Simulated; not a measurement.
# Mn3Pr, PBE: a self-consistent calculation at fixed positions

Program: an electronic-structure code (development build), plane waves with its own PAW datasets. The cell is a known structure type with other elements put in, at an estimated volume. It was generated, and needn't be a real material.

## Input

Lengths are in Å, energies in eV and positions fractional. Keys for the starting density, mixing and convergence are left out.

```yaml
crystal:
  lattice:
    - [4.20135273, 0.0, 0.0]
    - [0.0, 4.20135273, 0.0]
    - [0.0, 0.0, 4.20135273]
  atoms:
    - { symbol: Mn, position: [0.0, 0.5, 0.5], spin: 4.5 }
    - { symbol: Mn, position: [0.5, 0.0, 0.5], spin: 4.5 }
    - { symbol: Mn, position: [0.5, 0.5, 0.0], spin: 4.5 }
    - { symbol: Pr, position: [0.0, 0.0, 0.0], spin: 2.0 }
kpoints:
  mp_grid: { grid: [4, 4, 4], shift: [0.5, 0.5, 0.5] }
magnetization:
  spin_polarized: true
scf:
  occupations: { method: fermi_dirac }
hamiltonian:
  pseudopotentials: { kind: paw }
  xc: pbe
basis:
  ecutwfc: 420
```

## Result

- Free energy: -18629.7653 eV per cell, -4657.4413 eV per atom (its zero depends on the PAW datasets)
- Energy extrapolated to zero smearing: -18629.6126 eV per cell
- Valence electrons: 58
- k-points at the start of the run: 32 (the crystal's symmetry wasn't imposed)
- Spin: collinear
- Total spin moment of the cell: about 7.5 μB

Electrons near each atom are the smooth valence density's integral over a sphere (radii in Å: Mn 1.40, Pr 1.40). The spheres may overlap, only waves up to 11 Å⁻¹ are summed, and the values aren't ionic charges. The spin moments are the program's own, from other spheres that don't overlap.

| Atom | Electrons | Spin moment, μB |
|---|---|---|
| Mn 1 | 14.19 | 3.29 |
| Mn 2 | 14.19 | 3.29 |
| Mn 3 | 14.19 | 3.29 |
| Pr 4 | 10.66 | -2.10 |

Long-wave Fourier components of the smooth valence density, as its integral over the cell times exp(-iG·r), in electrons:

| h k l | d, Å | Re | Im |
|---|---|---|---|
| 0 0 1 | 4.201 | -4.03 | 0.00 |
| 0 1 0 | 4.201 | -4.03 | 0.00 |
| 1 0 0 | 4.201 | -4.03 | 0.00 |
| 0 1 1 | 2.971 | -4.79 | 0.00 |
| 0 1 -1 | 2.971 | -4.79 | 0.00 |
| 1 0 1 | 2.971 | -4.79 | 0.00 |
| 1 0 -1 | 2.971 | -4.79 | 0.00 |
| 1 1 0 | 2.971 | -4.79 | 0.00 |
| 1 -1 0 | 2.971 | -4.79 | 0.00 |
| 1 1 1 | 2.426 | 30.6 | 0.00 |
| 1 1 -1 | 2.426 | 30.6 | 0.00 |
| 1 -1 1 | 2.426 | 30.6 | 0.00 |
| 1 -1 -1 | 2.426 | 30.6 | 0.00 |
| 0 0 2 | 2.101 | 26.4 | 0.00 |

This state isn't known to be the ground state. An open f shell has many self-consistent states, and a run often ends in a higher one.
